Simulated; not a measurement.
# Ag2Br2, r2SCAN: a self-consistent calculation at fixed positions

Program: an electronic-structure code (development build), plane waves with its own PAW datasets. The cell is strained, with displaced atoms. It was generated, and needn't be a real material.

## Input

Lengths are in Å, energies in eV and positions fractional. Keys for the starting density, mixing and convergence are left out.

```yaml
crystal:
  lattice:
    - [-2.924787, 5.797373, 2.943013]
    - [2.922941, -0.005756, 2.95268]
    - [2.936955, 2.914655, -0.01977]
  atoms:
    - { symbol: Ag, position: [0.025075, 0.073534, 0.911644] }
    - { symbol: Ag, position: [0.518289, 0.554727, 0.931953] }
    - { symbol: Br, position: [0.224551, 0.774087, 0.453107] }
    - { symbol: Br, position: [0.746429, 0.294272, 0.445009] }
kpoints:
  mp_grid: { grid: [3, 5, 5], shift: [0.0, 0.0, 0.5] }
magnetization:
  spin_polarized: false
scf:
  occupations: { method: fermi_dirac }
  lower_state_search: "off"
hamiltonian:
  pseudopotentials: { kind: paw }
  xc: r2scan
basis:
  ecutwfc: 500
```

## Result

- Free energy: -20795.3245 eV per cell, -5198.8311 eV per atom (its zero depends on the PAW datasets)
- Energy extrapolated to zero smearing: -20795.3245 eV per cell
- Valence electrons: 52
- k-points at the start of the run: 38
- Spin: not polarised

Electrons near each atom are the smooth valence density's integral over a sphere (radii in Å: Ag 1.40, Br 1.40). The spheres may overlap, only waves up to 11 Å⁻¹ are summed, and the values aren't ionic charges.

| Atom | Electrons |
|---|---|
| Ag 1 | 17.89 |
| Ag 2 | 17.82 |
| Br 3 | 6.11 |
| Br 4 | 6.09 |

Long-wave Fourier components of the smooth valence density, as the integral over the cell of the density times exp(-iG·r), in electrons:

| h k l | d, Å | Re | Im |
|---|---|---|---|
| 1 0 0 | 6.755 | 0.71 | -0.65 |
| 0 1 0 | 3.563 | -1.11 | -1.43 |
| 0 1 1 | 3.532 | 0.27 | 0.16 |
| 1 0 1 | 3.529 | -0.70 | 0.99 |
| 0 0 1 | 3.407 | 17.5 | 10.7 |
| 1 -1 0 | 3.385 | 19.7 | 5.10 |
| 2 0 0 | 3.377 | 19.5 | -8.63 |
| 1 1 1 | 3.376 | 20.5 | -2.68 |
| 1 1 0 | 2.960 | 26.9 | -13.6 |
| 1 -1 -1 | 2.930 | 29.7 | -5.64 |
| 2 0 1 | 2.908 | 28.9 | 7.93 |
| 1 0 -1 | 2.713 | -1.60 | -1.52 |
| 2 1 1 | 2.681 | -0.91 | -1.10 |
| 2 -1 0 | 2.676 | -0.35 | 0.25 |

This state isn't known to be the ground state.
